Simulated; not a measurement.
# F2, PBE: a self-consistent calculation at fixed positions

Program: an electronic-structure code (development build), plane waves with its own PAW datasets. The system is an isolated atom, molecule or cluster in a periodic box.

## Input

Lengths are in Å, energies in eV and positions fractional. Keys for the starting density, mixing and convergence are left out.

```yaml
crystal:
  lattice:
    - [7.336997, 0.0, 0.0]
    - [0.0, 7.380106, 0.0]
    - [0.0, 0.0, 5.856353]
  atoms:
    - { symbol: F, position: [0.581288, 0.858566, 0.865249] }
    - { symbol: F, position: [0.760761, 0.858028, 0.882622] }
kpoints:
  mp_grid: { grid: [1, 1, 1], shift: [0.0, 0.0, 0.0] }
magnetization:
  spin_polarized: false
scf:
  occupations: { method: fermi_dirac }
  lower_state_search: "off"
hamiltonian:
  pseudopotentials: { kind: paw }
  xc: pbe
basis:
  ecutwfc: 420
```

## Result

- Free energy: -1610.9959 eV per cell, -805.4980 eV per atom (its zero depends on the PAW datasets)
- Energy extrapolated to zero smearing: -1610.9959 eV per cell
- Valence electrons: 14
- k-points at the start of the run: 1
- Spin: not polarised

Electrons near each atom are the smooth valence density's integral over a sphere (radii in Å: F 0.96). The spheres may overlap, only waves up to 11 Å⁻¹ are summed, and the values aren't ionic charges.

| Atom | Electrons |
|---|---|
| F 1 | 6.78 |
| F 2 | 6.78 |

Long-wave Fourier components of the smooth valence density, as its integral over the cell times exp(-iG·r), in electrons:

| h k l | d, Å | Re | Im |
|---|---|---|---|
| 0 1 0 | 7.380 | 8.37 | 10.3 |
| 1 0 0 | 7.337 | -5.36 | 9.90 |
| 0 0 1 | 5.856 | 9.05 | 9.17 |
| 1 1 0 | 5.203 | -10.5 | 1.96 |
| 1 -1 0 | 5.203 | 4.11 | 9.88 |
| 0 1 1 | 4.588 | -1.37 | 12.2 |
| 0 1 -1 | 4.588 | 12.2 | 1.20 |
| 1 0 1 | 4.577 | -9.64 | 2.80 |
| 1 0 -1 | 4.577 | 3.13 | 10.3 |
| 1 1 1 | 3.890 | -7.86 | -5.47 |
| 1 1 -1 | 3.890 | -5.74 | 8.49 |
| 1 -1 1 | 3.890 | -3.70 | 8.81 |
| 1 -1 -1 | 3.890 | 9.48 | 3.84 |
| 0 2 0 | 3.690 | -2.39 | 11.2 |

This state isn't known to be the ground state.
